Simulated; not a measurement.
# Sr2Cu2O4, r2SCAN +U: a self-consistent calculation at fixed positions

Program: an electronic-structure code (development build), plane waves with its own PAW datasets. The cell matches entry 2002258 of the Crystallography Open Database, at 0.981 times its volume per atom.

## Input

Lengths are in Å, energies in eV and positions fractional. Keys for the starting density, mixing and convergence are left out.

```yaml
crystal:
  lattice:
    - [1.77133104, 8.1118515, 0.0]
    - [1.77133104, -8.1118515, 0.0]
    - [0.0, 0.0, -3.89643143]
  atoms:
    - { symbol: Sr, position: [0.3314, 0.6686, 0.75] }
    - { symbol: Sr, position: [0.6686, 0.3314, 0.25] }
    - { symbol: Cu, position: [0.061, 0.939, 0.75], spin: 1.0 }
    - { symbol: Cu, position: [0.939, 0.061, 0.25], spin: 1.0 }
    - { symbol: O, position: [0.945, 0.055, 0.75] }
    - { symbol: O, position: [0.055, 0.945, 0.25] }
    - { symbol: O, position: [0.178, 0.822, 0.75] }
    - { symbol: O, position: [0.822, 0.178, 0.25] }
kpoints:
  mp_grid: { grid: [5, 5, 5], shift: [0.0, 0.0, 0.0] }
magnetization:
  spin_polarized: true
scf:
  occupations: { method: fermi_dirac }
hamiltonian:
  pseudopotentials: { kind: paw }
  xc: r2scan
  hubbard:
    projectors: all-electron-ortho-atomic
    sites: [{ species: Cu, l: d, u_eff: 4.97 }]
basis:
  ecutwfc: 500
```

## Result

- Free energy: -22650.0791 eV per cell, -2831.2599 eV per atom (its zero depends on the PAW datasets)
- Energy extrapolated to zero smearing: -22650.0755 eV per cell
- Valence electrons: 82
- k-points at the start of the run: 27
- Spin: collinear
- Total spin moment of the cell: about 2.0 μB

Electrons near each atom are the smooth valence density's integral over a sphere (radii in Å: Sr 1.40, Cu 1.40, O 0.95). The spheres may overlap, only waves up to 11 Å⁻¹ are summed, and the values aren't ionic charges. The spin moments are the program's own, from other spheres that don't overlap.

| Atom | Electrons | Spin moment, μB |
|---|---|---|
| Sr 1 | 8.13 | 0.00 |
| Sr 2 | 8.13 | 0.00 |
| Cu 3 | 19.25 | 0.68 |
| Cu 4 | 19.25 | 0.68 |
| O 5 | 5.75 | 0.21 |
| O 6 | 5.75 | 0.21 |
| O 7 | 5.70 | 0.08 |
| O 8 | 5.70 | 0.08 |

Long-wave Fourier components of the smooth valence density, as its integral over the cell times exp(-iG·r), in electrons:

| h k l | d, Å | Re | Im |
|---|---|---|---|
| 1 -1 0 | 8.112 | 18.8 | 0.00 |
| 2 -2 0 | 4.056 | -5.06 | 0.00 |
| 1 -1 1 | 3.512 | 13.4 | 0.00 |
| 1 -1 -1 | 3.512 | -13.4 | 0.00 |
| 0 1 0 | 3.461 | 36.6 | 0.00 |
| 1 0 0 | 3.461 | 36.6 | 0.00 |
| 1 -2 0 | 2.963 | 16.6 | 0.00 |
| 2 -1 0 | 2.963 | 16.6 | 0.00 |
| 2 -2 1 | 2.810 | 18.5 | 0.00 |
| 2 -2 -1 | 2.810 | -18.5 | 0.00 |
| 3 -3 0 | 2.704 | -6.42 | 0.00 |
| 0 1 1 | 2.588 | -21.4 | 0.00 |
| 0 1 -1 | 2.588 | 21.4 | 0.00 |
| 1 0 1 | 2.588 | 21.4 | 0.00 |

This state isn't known to be the ground state.
